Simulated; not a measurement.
# Pb2Ti2O6, r2SCAN: a self-consistent calculation at fixed positions

Program: an electronic-structure code (development build), plane waves with its own PAW datasets. The cell matches entry 2107522 of the Crystallography Open Database, at 1.020 times its volume per atom.

## Input

Lengths are in Å, energies in eV and positions fractional. Keys for the starting density, mixing and convergence are left out.

```yaml
crystal:
  lattice:
    - [3.93083708, 3.93083708, 0.0]
    - [3.93083708, -3.93083708, 0.0]
    - [0.0, 0.0, 4.16884387]
  atoms:
    - { symbol: Pb, position: [0.0, 0.0, 0.0] }
    - { symbol: Pb, position: [0.5, 0.5, 0.0] }
    - { symbol: Ti, position: [0.0, 0.5, 0.5368] }
    - { symbol: Ti, position: [0.5, 0.0, 0.5368] }
    - { symbol: O, position: [0.0, 0.5, 0.11] }
    - { symbol: O, position: [0.5, 0.0, 0.11] }
    - { symbol: O, position: [0.25, 0.25, 0.609] }
    - { symbol: O, position: [0.75, 0.75, 0.609] }
    - { symbol: O, position: [0.25, 0.75, 0.609] }
    - { symbol: O, position: [0.75, 0.25, 0.609] }
kpoints:
  mp_grid: { grid: [3, 3, 4], shift: [0.0, 0.0, 0.5] }
magnetization:
  spin_polarized: true
scf:
  occupations: { method: cold, width: 0.0342 }
hamiltonian:
  pseudopotentials: { kind: paw }
  xc: r2scan
basis:
  ecutwfc: 500
```

## Result

- Free energy: -32271.7485 eV per cell, -3227.1749 eV per atom (its zero depends on the PAW datasets)
- Energy extrapolated to zero smearing: -32271.7485 eV per cell
- Valence electrons: 88
- k-points at the start of the run: 6
- Spin: collinear, with every site's spin moment under 0.01 μB

Electrons near each atom are the smooth valence density's integral over a sphere (radii in Å: Pb 1.40, Ti 1.40, O 0.95). The spheres may overlap, only waves up to 11 Å⁻¹ are summed, and the values aren't ionic charges.

| Atom | Electrons |
|---|---|
| Pb 1 | 11.79 |
| Pb 2 | 11.79 |
| Ti 3 | 11.89 |
| Ti 4 | 11.89 |
| O 5 | 5.72 |
| O 6 | 5.72 |
| O 7 | 5.73 |
| O 8 | 5.73 |
| O 9 | 5.73 |
| O 10 | 5.73 |

Long-wave Fourier components of the smooth valence density, as its integral over the cell times exp(-iG·r), in electrons:

| h k l | d, Å | Re | Im |
|---|---|---|---|
| 0 0 1 | 4.169 | -5.97 | 10.5 |
| 1 1 0 | 3.931 | -8.66 | 0.00 |
| 1 -1 0 | 3.931 | -8.66 | 0.00 |
| 1 1 1 | 2.860 | 20.8 | 2.42 |
| 1 1 -1 | 2.860 | 20.8 | -2.42 |
| 1 -1 1 | 2.860 | 20.8 | 2.42 |
| 1 -1 -1 | 2.860 | 20.8 | -2.42 |
| 0 2 0 | 2.780 | 18.5 | 0.00 |
| 2 0 0 | 2.780 | 18.5 | 0.00 |
| 0 2 1 | 2.313 | 16.8 | -11.4 |
| 0 2 -1 | 2.313 | 16.8 | 11.4 |
| 2 0 1 | 2.313 | 16.8 | -11.4 |
| 2 0 -1 | 2.313 | 16.8 | 11.4 |
| 0 0 2 | 2.084 | 21.9 | -23.5 |

This state isn't known to be the ground state.
